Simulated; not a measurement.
# CuScO2, a composed functional: a self-consistent calculation at fixed positions

Program: an electronic-structure code (development build), plane waves with its own PAW datasets. The cell is a known structure type with other elements put in, then strained and with its atoms displaced. It was generated, and needn't be a real material.

## Input

Lengths are in Å, energies in eV and positions fractional. Keys for the starting density, mixing and convergence are left out.

```yaml
crystal:
  lattice:
    - [1.529018, 2.888005, -0.0749]
    - [-1.67356, 2.971456, -0.142915]
    - [0.154793, -2.150275, 5.642578]
  atoms:
    - { symbol: Cu, position: [0.016, 0.001674, 0.000797] }
    - { symbol: Sc, position: [0.513611, 0.499326, 0.497643] }
    - { symbol: O, position: [0.085824, 0.093617, 0.301203] }
    - { symbol: O, position: [0.891175, 0.875599, 0.674957] }
kpoints:
  mp_grid: { grid: [5, 4, 2], shift: [0, 0, 0] }
magnetization:
  spin_polarized: false
scf:
  occupations: { method: methfessel_paxton, width: 0.0599 }
hamiltonian:
  pseudopotentials: { kind: paw }
  xc: { exchange: pbe, correlation: pbe, exx: { coeff: 0.338 } }
basis:
  ecutwfc: 420
```

## Result

The hybrid ran on the mesh above. Its free energy and density were then corrected to a 7×6×3 mesh, by adding the change that a PBE run showed between the two meshes.

- Free energy: -9899.7329 eV per cell, -2474.9332 eV per atom (its zero depends on the PAW datasets)
- Valence electrons: 42
- k-points at the start of the run: 22
- Spin: not polarised

Electrons near each atom are the smooth valence density's integral over a sphere (radii in Å: Cu 1.40, Sc 1.40, O 0.95). The spheres may overlap, only waves up to 11 Å⁻¹ are summed, and the values aren't ionic charges.

| Atom | Electrons |
|---|---|
| Cu 1 | 19.53 |
| Sc 2 | 9.77 |
| O 3 | 5.87 |
| O 4 | 5.82 |

Long-wave Fourier components of the smooth valence density, as its integral over the cell times exp(-iG·r), in electrons:

| h k l | d, Å | Re | Im |
|---|---|---|---|
| 0 0 1 | 5.556 | 4.18 | -0.56 |
| 1 1 -1 | 2.913 | 15.3 | -0.27 |
| 0 1 0 | 2.791 | 14.9 | 0.48 |
| 0 0 2 | 2.778 | 14.0 | -0.88 |
| 0 1 -1 | 2.768 | 22.3 | -0.09 |
| 1 0 0 | 2.712 | 15.1 | -0.40 |
| 1 1 0 | 2.698 | 21.6 | -1.60 |
| 1 0 -1 | 2.612 | 20.7 | -1.85 |
| 1 1 -2 | 2.476 | 11.4 | -2.06 |
| 1 0 1 | 2.294 | 11.3 | -2.58 |
| 0 1 1 | 2.288 | 11.1 | -1.20 |
| 0 1 -2 | 2.250 | 0.67 | 0.48 |
| 1 1 1 | 2.124 | 1.14 | -2.71 |
| 1 0 -2 | 2.122 | 1.12 | -0.10 |

This state isn't known to be the ground state.
